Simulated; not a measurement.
# CoSe4SnAg2, r2SCAN: a self-consistent calculation at fixed positions

Program: an electronic-structure code (development build), plane waves with its own PAW datasets. The cell is disordered. It was generated, and needn't be a real material.

## Input

Lengths are in Å, energies in eV and positions fractional. Keys for the starting density, mixing and convergence are left out.

```yaml
crystal:
  lattice:
    - [5.175838, -0.284012, -0.576966]
    - [-0.469075, 6.302422, -0.842678]
    - [-0.756687, 0.971069, 6.228489]
  atoms:
    - { symbol: Co, position: [0.747264, 0.118118, 0.15493] }
    - { symbol: Se, position: [0.187681, 0.264188, 0.967769] }
    - { symbol: Se, position: [0.068713, 0.578782, 0.357345] }
    - { symbol: Se, position: [0.365429, 0.907577, 0.808783] }
    - { symbol: Se, position: [0.266028, 0.998712, 0.340871] }
    - { symbol: Sn, position: [0.572422, 0.405559, 0.448201] }
    - { symbol: Ag, position: [0.681711, 0.540472, 0.929863] }
    - { symbol: Ag, position: [0.798298, 0.875068, 0.575824] }
kpoints:
  mp_grid: { grid: [4, 3, 3], shift: [0.0, 0.5, 0.0] }
magnetization:
  spin_polarized: false
scf:
  occupations: { method: fermi_dirac }
  lower_state_search: "off"
hamiltonian:
  pseudopotentials: { kind: paw }
  xc: r2scan
basis:
  ecutwfc: 500
```

## Result

- Free energy: -48286.3588 eV per cell, -6035.7949 eV per atom (its zero depends on the PAW datasets)
- Energy extrapolated to zero smearing: -48286.2466 eV per cell
- Valence electrons: 133
- k-points at the start of the run: 19
- Spin: not polarised

Electrons near each atom are the smooth valence density's integral over a sphere (radii in Å: Co 1.39, Se 1.40, Sn 1.40, Ag 1.40). The spheres may overlap, only waves up to 11 Å⁻¹ are summed, and the values aren't ionic charges.

| Atom | Electrons |
|---|---|
| Co 1 | 15.93 |
| Se 2 | 14.73 |
| Se 3 | 14.84 |
| Se 4 | 14.75 |
| Se 5 | 14.76 |
| Sn 6 | 12.01 |
| Ag 7 | 17.84 |
| Ag 8 | 17.85 |

Long-wave Fourier components of the smooth valence density, as its integral over the cell times exp(-iG·r), in electrons:

| h k l | d, Å | Re | Im |
|---|---|---|---|
| 0 1 0 | 6.335 | 9.63 | -0.36 |
| 0 0 1 | 6.171 | 0.33 | -8.63 |
| 1 0 0 | 5.040 | -4.88 | 7.82 |
| 1 0 -1 | 4.444 | -3.26 | 11.3 |
| 0 1 1 | 4.429 | -22.0 | -19.8 |
| 0 1 -1 | 4.412 | 9.72 | -20.8 |
| 1 -1 0 | 4.170 | 2.87 | -14.1 |
| 1 -1 -1 | 3.819 | 3.42 | -9.19 |
| 1 1 0 | 3.751 | -7.63 | -7.87 |
| 1 0 1 | 3.522 | -8.22 | -12.8 |
| 1 1 -1 | 3.481 | -20.2 | -16.5 |
| 1 -1 1 | 3.179 | 0.29 | 24.7 |
| 0 2 0 | 3.168 | 26.5 | 4.74 |
| 0 0 2 | 3.086 | 12.5 | 25.2 |

This state isn't known to be the ground state.
